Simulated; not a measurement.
# KRu4O8, PBE: a self-consistent calculation at fixed positions

Program: an electronic-structure code (development build), plane waves with its own PAW datasets. The cell is strained, with displaced atoms. It was generated, and needn't be a real material.

## Input

Lengths are in Å, energies in eV and positions fractional. Keys for the starting density, mixing and convergence are left out.

```yaml
crystal:
  lattice:
    - [-0.015053, -0.0099, 3.089098]
    - [4.862819, -4.911196, 1.536431]
    - [4.839093, 4.872417, -1.583863]
  atoms:
    - { symbol: K, position: [0.586797, 0.992234, 0.004149] }
    - { symbol: Ru, position: [0.203947, 0.161944, 0.518356] }
    - { symbol: Ru, position: [0.40977, 0.477288, 0.216941] }
    - { symbol: Ru, position: [0.870064, 0.823026, 0.459384] }
    - { symbol: Ru, position: [0.572508, 0.524139, 0.834493] }
    - { symbol: O, position: [0.162017, 0.942646, 0.350603] }
    - { symbol: O, position: [0.153213, 0.654205, 0.946697] }
    - { symbol: O, position: [0.777635, 0.061701, 0.666067] }
    - { symbol: O, position: [0.900068, 0.338848, 0.042215] }
    - { symbol: O, position: [0.168483, 0.354873, 0.729145] }
    - { symbol: O, position: [0.558527, 0.257594, 0.39071] }
    - { symbol: O, position: [0.816898, 0.636184, 0.298164] }
    - { symbol: O, position: [0.455506, 0.721118, 0.634161] }
kpoints:
  mp_grid: { grid: [6, 3, 3], shift: [0.0, 0.5, 0.0] }
magnetization:
  spin_polarized: false
scf:
  occupations: { method: fermi_dirac }
  lower_state_search: "off"
hamiltonian:
  pseudopotentials: { kind: paw }
  xc: pbe
basis:
  ecutwfc: 420
```

## Result

- Free energy: -29581.1251 eV per cell, -2275.4712 eV per atom (its zero depends on the PAW datasets)
- Energy extrapolated to zero smearing: -29580.9511 eV per cell
- Valence electrons: 121
- k-points at the start of the run: 28
- Spin: not polarised

Electrons near each atom are the smooth valence density's integral over a sphere (radii in Å: K 1.40, Ru 1.40, O 0.95). The spheres may overlap, only waves up to 11 Å⁻¹ are summed, and the values aren't ionic charges.

| Atom | Electrons |
|---|---|
| K 1 | 7.87 |
| Ru 2 | 16.43 |
| Ru 3 | 15.60 |
| Ru 4 | 16.77 |
| Ru 5 | 16.14 |
| O 6 | 5.98 |
| O 7 | 5.80 |
| O 8 | 5.74 |
| O 9 | 5.64 |
| O 10 | 5.71 |
| O 11 | 5.85 |
| O 12 | 5.96 |
| O 13 | 5.71 |

Long-wave Fourier components of the smooth valence density, as its integral over the cell times exp(-iG·r), in electrons:

| h k l | d, Å | Re | Im |
|---|---|---|---|
| 0 1 0 | 6.913 | -10.8 | 0.51 |
| 0 0 1 | 6.858 | -15.9 | -2.17 |
| 0 1 -1 | 4.887 | -25.1 | 0.01 |
| 0 1 1 | 4.851 | -21.0 | 0.54 |
| 0 2 0 | 3.457 | 6.85 | -2.34 |
| 0 0 2 | 3.429 | 6.21 | 9.69 |
| 0 2 -1 | 3.096 | 12.7 | 3.12 |
| 0 1 -2 | 3.081 | 34.3 | 3.73 |
| 0 2 1 | 3.077 | 29.8 | 0.92 |
| 0 1 2 | 3.063 | 15.7 | -4.53 |
| 1 0 -1 | 2.952 | -8.72 | 6.12 |
| 1 1 -1 | 2.951 | -1.37 | -0.95 |
| 1 0 0 | 2.940 | -6.70 | -0.40 |
| 1 1 0 | 2.935 | 3.82 | 5.17 |

This state isn't known to be the ground state.
